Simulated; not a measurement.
# FeP, r2SCAN: a self-consistent calculation at fixed positions

Program: an electronic-structure code (development build), plane waves with its own PAW datasets. The cell is a known structure type with other elements put in, then strained and with its atoms displaced. It was generated, and needn't be a real material.

## Input

Lengths are in Å, energies in eV and positions fractional. Keys for the starting density, mixing and convergence are left out.

```yaml
crystal:
  lattice:
    - [-0.006138, 2.40606, 2.470899]
    - [2.598087, -0.069103, 2.533864]
    - [2.495315, 2.366253, 0.033669]
  atoms:
    - { symbol: Fe, position: [0.001069, 0.98135, 0.003348] }
    - { symbol: P, position: [0.555147, 0.492696, 0.517033] }
kpoints:
  mp_grid: { grid: [6, 6, 6], shift: [0.5, 0.0, 0.0] }
magnetization:
  spin_polarized: false
scf:
  occupations: { method: cold, width: 0.1869 }
  lower_state_search: "off"
hamiltonian:
  pseudopotentials: { kind: paw }
  xc: r2scan
basis:
  ecutwfc: 500
```

## Result

- Free energy: -5243.8050 eV per cell, -2621.9025 eV per atom (its zero depends on the PAW datasets)
- Energy extrapolated to zero smearing: -5243.8081 eV per cell
- Valence electrons: 21
- k-points at the start of the run: 108
- Spin: not polarised

Electrons near each atom are the smooth valence density's integral over a sphere (radii in Å: Fe 1.40, P 1.39). The spheres may overlap, only waves up to 11 Å⁻¹ are summed, and the values aren't ionic charges.

| Atom | Electrons |
|---|---|
| Fe 1 | 15.66 |
| P 2 | 4.59 |

Long-wave Fourier components of the smooth valence density, as its integral over the cell times exp(-iG·r), in electrons:

| h k l | d, Å | Re | Im |
|---|---|---|---|
| 0 1 0 | 2.957 | 9.57 | 1.27 |
| 1 0 0 | 2.861 | 9.68 | 0.54 |
| 1 1 1 | 2.849 | 9.66 | 1.73 |
| 0 0 1 | 2.801 | 9.52 | -0.05 |
| 0 1 1 | 2.546 | 11.3 | 0.93 |
| 1 1 0 | 2.484 | 11.0 | 0.85 |
| 1 0 1 | 2.419 | 10.7 | -0.63 |
| 1 2 1 | 1.813 | 7.50 | 1.54 |
| 1 -1 0 | 1.793 | 7.46 | -0.94 |
| 1 0 -1 | 1.745 | 7.32 | 0.10 |
| 0 1 -1 | 1.742 | 7.13 | 0.99 |
| 2 1 1 | 1.724 | 7.13 | 0.62 |
| 1 1 2 | 1.717 | 7.14 | 0.50 |
| 0 2 1 | 1.562 | 6.34 | 1.32 |

This state isn't known to be the ground state.
